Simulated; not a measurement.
# Dy2, PBE: a self-consistent calculation at fixed positions

Program: an electronic-structure code (development build), plane waves with its own PAW datasets. The cell is a known structure type with other elements put in, at an estimated volume. It was generated, and needn't be a real material.

## Input

Lengths are in Å, energies in eV and positions fractional. Keys for the starting density, mixing and convergence are left out.

```yaml
crystal:
  lattice:
    - [3.686158, 0.0, 0.0]
    - [-1.843079, 3.192307, 0.0]
    - [0.0, 0.0, 5.899419]
  atoms:
    - { symbol: Dy, position: [0.3333, 0.6667, 0.25], spin: 5.0 }
    - { symbol: Dy, position: [0.6666, 0.3333, 0.75], spin: -5.0 }
kpoints:
  mp_grid: { grid: [6, 6, 3], shift: [0.0, 0.0, 0.0] }
magnetization:
  spin_polarized: true
scf:
  occupations: { method: gaussian, width: 0.254 }
hamiltonian:
  pseudopotentials: { kind: paw }
  xc: pbe
basis:
  ecutwfc: 420
```

## Result

- Free energy: -21210.8477 eV per cell, -10605.4239 eV per atom (its zero depends on the PAW datasets)
- Energy extrapolated to zero smearing: -21210.6984 eV per cell
- Valence electrons: 40
- k-points at the start of the run: 56 (the crystal's symmetry wasn't imposed)
- Spin: collinear
- Total spin moment of the cell: about 0.0 μB

Electrons near each atom are the smooth valence density's integral over a sphere (radii in Å: Dy 1.40). The spheres may overlap, only waves up to 11 Å⁻¹ are summed, and the values aren't ionic charges. The spin moments are the program's own, from other spheres that don't overlap.

| Atom | Electrons | Spin moment, μB |
|---|---|---|
| Dy 1 | 17.78 | 4.70 |
| Dy 2 | 17.78 | -4.70 |

Long-wave Fourier components of the smooth valence density, as its integral over the cell times exp(-iG·r), in electrons:

| h k l | d, Å | Re | Im |
|---|---|---|---|
| 0 1 0 | 3.192 | -13.0 | 0.00 |
| 1 0 0 | 3.192 | -13.1 | 0.00 |
| 1 -1 0 | 3.192 | -13.1 | 0.00 |
| 0 0 2 | 2.950 | -24.8 | 0.00 |
| 0 1 1 | 2.808 | 20.8 | 0.00 |
| 0 1 -1 | 2.808 | -20.8 | 0.00 |
| 1 0 1 | 2.808 | -20.8 | -0.01 |
| 1 0 -1 | 2.808 | 20.8 | 0.01 |
| 1 -1 1 | 2.808 | 20.8 | 0.01 |
| 1 -1 -1 | 2.808 | -20.8 | -0.01 |
| 0 1 2 | 2.167 | 9.58 | 0.00 |
| 0 1 -2 | 2.167 | 9.57 | 0.00 |
| 1 0 2 | 2.167 | 9.58 | 0.00 |
| 1 0 -2 | 2.167 | 9.58 | 0.01 |

This state isn't known to be the ground state. An open f shell has many self-consistent states, and a run often ends in a higher one.
